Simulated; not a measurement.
# Si2Mn4Se8Cd2, r2SCAN: a self-consistent calculation at fixed positions

Program: an electronic-structure code (development build), plane waves with its own PAW datasets. The cell is a known structure type with other elements put in, then strained and with its atoms displaced. It was generated, and needn't be a real material.

## Input

Lengths are in Å, energies in eV and positions fractional. Keys for the starting density, mixing and convergence are left out.

```yaml
crystal:
  lattice:
    - [8.128986, 0.056145, 0.06789]
    - [0.047871, 6.90328, -0.014587]
    - [0.055831, -0.014069, 6.572011]
  atoms:
    - { symbol: Si, position: [0.995369, 0.676464, 0.378197] }
    - { symbol: Si, position: [0.51068, 0.322066, 0.863062] }
    - { symbol: Mn, position: [0.246724, 0.181364, 0.366319] }
    - { symbol: Mn, position: [0.246302, 0.822594, 0.879769] }
    - { symbol: Mn, position: [0.752134, 0.161884, 0.374643] }
    - { symbol: Mn, position: [0.750697, 0.836528, 0.868459] }
    - { symbol: Se, position: [0.992909, 0.656385, 0.021686] }
    - { symbol: Se, position: [0.495009, 0.332181, 0.499037] }
    - { symbol: Se, position: [0.239207, 0.161019, 0.008499] }
    - { symbol: Se, position: [0.250004, 0.824015, 0.485974] }
    - { symbol: Se, position: [0.766893, 0.174688, 0.003874] }
    - { symbol: Se, position: [0.755819, 0.832291, 0.505088] }
    - { symbol: Se, position: [0.995441, 0.314386, 0.50777] }
    - { symbol: Se, position: [0.499276, 0.657665, 0.981076] }
    - { symbol: Cd, position: [0.999952, 0.342761, 0.88678] }
    - { symbol: Cd, position: [0.510358, 0.669051, 0.382918] }
kpoints:
  mp_grid: { grid: [3, 3, 3], shift: [0.5, 0.0, 0.5] }
magnetization:
  spin_polarized: false
scf:
  occupations: { method: fermi_dirac }
  lower_state_search: "off"
hamiltonian:
  pseudopotentials: { kind: paw }
  xc: r2scan
basis:
  ecutwfc: 500
```

## Result

- Free energy: -77249.5939 eV per cell, -4828.0996 eV per atom (its zero depends on the PAW datasets)
- Energy extrapolated to zero smearing: -77249.2871 eV per cell
- Valence electrons: 236
- k-points at the start of the run: 14
- Spin: not polarised

Electrons near each atom are the smooth valence density's integral over a sphere (radii in Å: Si 1.40, Mn 1.40, Se 1.40, Cd 1.40). The spheres may overlap, only waves up to 11 Å⁻¹ are summed, and the values aren't ionic charges.

| Atom | Electrons |
|---|---|
| Si 1 | 3.24 |
| Si 2 | 3.14 |
| Mn 3 | 14.41 |
| Mn 4 | 14.26 |
| Mn 5 | 14.39 |
| Mn 6 | 14.34 |
| Se 7 | 15.31 |
| Se 8 | 15.23 |
| Se 9 | 15.20 |
| Se 10 | 15.15 |
| Se 11 | 15.26 |
| Se 12 | 15.30 |
| Se 13 | 15.18 |
| Se 14 | 15.15 |
| Cd 15 | 19.16 |
| Cd 16 | 18.98 |

Long-wave Fourier components of the smooth valence density, as its integral over the cell times exp(-iG·r), in electrons:

| h k l | d, Å | Re | Im |
|---|---|---|---|
| 1 0 0 | 8.127 | 4.08 | 2.03 |
| 0 1 0 | 6.903 | 3.78 | -0.84 |
| 0 0 1 | 6.571 | 0.38 | -2.14 |
| 1 1 0 | 5.298 | 1.31 | -26.4 |
| 1 -1 0 | 5.226 | 2.65 | 28.4 |
| 1 0 1 | 5.153 | 21.6 | 14.7 |
| 1 0 -1 | 5.068 | 26.4 | -17.5 |
| 0 1 -1 | 4.770 | 7.08 | 7.73 |
| 0 1 1 | 4.749 | -12.6 | 4.64 |
| 1 1 1 | 4.140 | -9.63 | -11.3 |
| 1 -1 1 | 4.119 | -16.8 | -9.76 |
| 1 1 -1 | 4.109 | -10.7 | 4.24 |
| 2 0 0 | 4.064 | -12.8 | 1.91 |
| 1 -1 -1 | 4.062 | -9.67 | 7.59 |

This state isn't known to be the ground state.
